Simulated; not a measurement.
# Be4B2, PBE: a self-consistent calculation at fixed positions

Program: an electronic-structure code (development build), plane waves with its own PAW datasets. The cell is disordered. It was generated, and needn't be a real material.

## Input

Lengths are in Å, energies in eV and positions fractional. Keys for the starting density, mixing and convergence are left out.

```yaml
crystal:
  lattice:
    - [4.069211, 0.494121, -0.057704]
    - [1.129563, 3.536176, -0.271428]
    - [0.289912, -0.032539, 3.815495]
  atoms:
    - { symbol: Be, position: [0.117177, 0.022942, 0.220358] }
    - { symbol: Be, position: [0.953645, 0.617018, 0.453654] }
    - { symbol: Be, position: [0.631634, 0.25836, 0.565922] }
    - { symbol: Be, position: [0.598192, 0.060241, 0.060663] }
    - { symbol: B, position: [0.383191, 0.863228, 0.663226] }
    - { symbol: B, position: [0.756216, 0.48931, 0.003014] }
kpoints:
  mp_grid: { grid: [5, 5, 5], shift: [0.0, 0.5, 0.0] }
magnetization:
  spin_polarized: false
scf:
  occupations: { method: fermi_dirac }
  lower_state_search: "off"
hamiltonian:
  pseudopotentials: { kind: paw }
  xc: pbe
basis:
  ecutwfc: 420
```

## Result

- Free energy: -679.5184 eV per cell, -113.2531 eV per atom (its zero depends on the PAW datasets)
- Energy extrapolated to zero smearing: -679.4938 eV per cell
- Valence electrons: 14
- k-points at the start of the run: 63
- Spin: not polarised

Electrons near each atom are the smooth valence density's integral over a sphere (radii in Å: Be 1.31, B 1.15). The spheres may overlap, only waves up to 11 Å⁻¹ are summed, and the values aren't ionic charges.

| Atom | Electrons |
|---|---|
| Be 1 | 2.36 |
| Be 2 | 2.15 |
| Be 3 | 2.43 |
| Be 4 | 2.56 |
| B 5 | 2.65 |
| B 6 | 2.77 |

Long-wave Fourier components of the smooth valence density, as its integral over the cell times exp(-iG·r), in electrons:

| h k l | d, Å | Re | Im |
|---|---|---|---|
| 0 0 1 | 3.804 | 0.20 | 0.33 |
| 1 0 0 | 3.710 | -1.08 | 1.50 |
| 0 1 0 | 3.369 | 0.39 | 0.38 |
| 1 1 0 | 3.275 | 0.06 | -2.22 |
| 1 0 1 | 2.789 | 0.49 | 0.06 |
| 0 1 -1 | 2.645 | -0.22 | -0.71 |
| 1 0 -1 | 2.541 | -0.29 | 2.23 |
| 1 1 -1 | 2.490 | -0.69 | -0.62 |
| 1 1 1 | 2.473 | 0.42 | -0.39 |
| 0 1 1 | 2.415 | -1.16 | -0.28 |
| 1 -1 0 | 2.093 | -0.78 | -0.66 |
| 2 1 0 | 2.026 | -0.02 | 0.20 |
| 1 -1 1 | 1.925 | 0.07 | -0.69 |
| 0 0 2 | 1.902 | 0.28 | -0.29 |

This state isn't known to be the ground state.
